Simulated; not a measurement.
# Sr2Co2O6, r2SCAN +U: a self-consistent calculation at fixed positions

Program: an electronic-structure code (development build), plane waves with its own PAW datasets. The cell matches entry 1551939 of the Crystallography Open Database, at 1.041 times its volume per atom.

## Input

Lengths are in Å, energies in eV and positions fractional. Keys for the starting density, mixing and convergence are left out.

```yaml
crystal:
  lattice:
    - [3.88089646, 0.0, 3.88089646]
    - [0.0, 3.88089646, 0.0]
    - [3.88089646, 0.0, -3.88089646]
  atoms:
    - { symbol: Sr, position: [0.0, 0.0, 0.0] }
    - { symbol: Sr, position: [0.5, 0.0, 0.5] }
    - { symbol: Co, position: [0.0, 0.5, 0.5], spin: 3.0 }
    - { symbol: Co, position: [0.5, 0.5, 0.0], spin: 3.0 }
    - { symbol: O, position: [0.25, 0.5, 0.25] }
    - { symbol: O, position: [0.75, 0.5, 0.75] }
    - { symbol: O, position: [0.25, 0.5, 0.75] }
    - { symbol: O, position: [0.75, 0.5, 0.25] }
    - { symbol: O, position: [0.0, 0.0, 0.5] }
    - { symbol: O, position: [0.5, 0.0, 0.0] }
kpoints:
  mp_grid: { grid: [4, 5, 4], shift: [0.5, 0.5, 0.5] }
magnetization:
  spin_polarized: true
scf:
  occupations: { method: cold, width: 0.0563 }
hamiltonian:
  pseudopotentials: { kind: paw }
  xc: r2scan
  hubbard:
    projectors: all-electron-ortho-atomic
    sites: [{ species: Co, l: d, u_eff: 6.12 }]
basis:
  ecutwfc: 500
```

## Result

- Free energy: -20782.6861 eV per cell, -2078.2686 eV per atom (its zero depends on the PAW datasets)
- Energy extrapolated to zero smearing: -20782.6852 eV per cell
- Valence electrons: 90
- k-points at the start of the run: 40 (the crystal's symmetry wasn't imposed)
- Spin: collinear
- Total spin moment of the cell: about 2.0 μB

Electrons near each atom are the smooth valence density's integral over a sphere (radii in Å: Sr 1.40, Co 1.39, O 0.95). The spheres may overlap, only waves up to 11 Å⁻¹ are summed, and the values aren't ionic charges. The spin moments are the program's own, from other spheres that don't overlap.

| Atom | Electrons | Spin moment, μB |
|---|---|---|
| Sr 1 | 8.03 | 0.01 |
| Sr 2 | 8.03 | 0.01 |
| Co 3 | 17.40 | 2.18 |
| Co 4 | 17.40 | 2.18 |
| O 5 | 5.64 | -0.44 |
| O 6 | 5.64 | -0.44 |
| O 7 | 5.64 | -0.44 |
| O 8 | 5.64 | -0.44 |
| O 9 | 5.64 | -0.43 |
| O 10 | 5.64 | -0.43 |

Long-wave Fourier components of the smooth valence density, as its integral over the cell times exp(-iG·r), in electrons:

| h k l | d, Å | Re | Im |
|---|---|---|---|
| 1 0 1 | 3.881 | -25.6 | 0.00 |
| 0 1 0 | 3.881 | -25.6 | 0.00 |
| 1 0 -1 | 3.881 | -25.6 | 0.00 |
| 0 1 1 | 3.169 | 0.04 | 0.00 |
| 0 1 -1 | 3.169 | -0.04 | 0.00 |
| 2 0 0 | 2.744 | 23.3 | 0.00 |
| 0 0 2 | 2.744 | 23.4 | 0.00 |
| 1 1 1 | 2.744 | 23.4 | 0.00 |
| 1 1 -1 | 2.744 | 23.4 | 0.00 |
| 1 -1 1 | 2.744 | 23.4 | 0.00 |
| 1 -1 -1 | 2.744 | 23.4 | 0.00 |
| 2 1 0 | 2.241 | 6.00 | 0.00 |
| 2 -1 0 | 2.241 | 6.00 | 0.00 |
| 0 1 2 | 2.241 | 5.95 | 0.00 |

This state isn't known to be the ground state.
